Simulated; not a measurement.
# Bi4Pd2O8, r2SCAN +U: a self-consistent calculation at fixed positions

Program: an electronic-structure code (development build), plane waves with its own PAW datasets. The cell is disordered. It was generated, and needn't be a real material.

## Input

Lengths are in Å, energies in eV and positions fractional. Keys for the starting density, mixing and convergence are left out.

```yaml
crystal:
  lattice:
    - [6.720148, -0.439415, 0.496642]
    - [-0.433825, 5.378437, 0.488585]
    - [-0.781553, 0.359017, 6.311666]
  atoms:
    - { symbol: Bi, position: [0.954034, 0.774776, 0.646736] }
    - { symbol: Bi, position: [0.624867, 0.729074, 0.978157] }
    - { symbol: Bi, position: [0.171096, 0.31747, 0.600623] }
    - { symbol: Bi, position: [0.854443, 0.27102, 0.953818] }
    - { symbol: Pd, position: [0.051377, 0.6851, 0.20297] }
    - { symbol: Pd, position: [0.540096, 0.668748, 0.447443] }
    - { symbol: O, position: [0.570669, 0.13424, 0.347088] }
    - { symbol: O, position: [0.862908, 0.239075, 0.358114] }
    - { symbol: O, position: [0.221298, 0.463065, 0.964545] }
    - { symbol: O, position: [0.346125, 0.016883, 0.159204] }
    - { symbol: O, position: [0.465226, 0.071915, 0.716303] }
    - { symbol: O, position: [0.455564, 0.289192, 0.936329] }
    - { symbol: O, position: [0.343165, 0.351873, 0.246862] }
    - { symbol: O, position: [0.319177, 0.728251, 0.729678] }
kpoints:
  mp_grid: { grid: [3, 4, 3], shift: [0.0, 0.5, 0.0] }
magnetization:
  spin_polarized: false
scf:
  occupations: { method: fermi_dirac }
  lower_state_search: "off"
hamiltonian:
  pseudopotentials: { kind: paw }
  xc: r2scan
  hubbard:
    projectors: all-electron-ortho-atomic
    sites: [{ species: Pd, l: d, u_eff: 1.39 }]
basis:
  ecutwfc: 500
```

## Result

- Free energy: -68131.7822 eV per cell, -4866.5559 eV per atom (its zero depends on the PAW datasets)
- Energy extrapolated to zero smearing: -68131.6216 eV per cell
- Valence electrons: 144
- k-points at the start of the run: 18
- Spin: not polarised

Electrons near each atom are the smooth valence density's integral over a sphere (radii in Å: Bi 1.40, Pd 1.40, O 0.95). The spheres may overlap, only waves up to 11 Å⁻¹ are summed, and the values aren't ionic charges.

| Atom | Electrons |
|---|---|
| Bi 1 | 12.77 |
| Bi 2 | 12.60 |
| Bi 3 | 12.61 |
| Bi 4 | 12.67 |
| Pd 5 | 17.01 |
| Pd 6 | 16.97 |
| O 7 | 5.22 |
| O 8 | 5.39 |
| O 9 | 5.38 |
| O 10 | 5.26 |
| O 11 | 5.33 |
| O 12 | 5.33 |
| O 13 | 5.30 |
| O 14 | 5.42 |

Eigenvalues of the Hubbard occupation matrices (for one spin):

- Pd 5 4d: 0.85 0.92 0.95 0.96 0.97
- Pd 6 4d: 0.87 0.89 0.95 0.96 0.97

Long-wave Fourier components of the smooth valence density, as its integral over the cell times exp(-iG·r), in electrons:

| h k l | d, Å | Re | Im |
|---|---|---|---|
| 1 0 0 | 6.685 | -3.27 | -5.60 |
| 0 0 1 | 6.290 | 1.19 | -2.85 |
| 0 1 0 | 5.306 | -16.1 | 10.7 |
| 1 0 -1 | 4.656 | 1.44 | 4.06 |
| 1 0 1 | 4.509 | 3.28 | 6.03 |
| 1 -1 0 | 4.450 | -0.83 | 7.96 |
| 0 1 1 | 4.392 | 1.63 | -3.24 |
| 1 -1 -1 | 3.914 | -4.30 | -12.8 |
| 1 1 0 | 3.913 | -12.3 | 6.54 |
| 0 1 -1 | 3.786 | -4.46 | -10.3 |
| 1 1 1 | 3.468 | 4.91 | -0.06 |
| 1 -1 1 | 3.405 | -17.7 | 2.13 |
| 2 0 0 | 3.342 | 21.0 | -0.47 |
| 1 1 -1 | 3.195 | -4.56 | 6.76 |

This state isn't known to be the ground state.
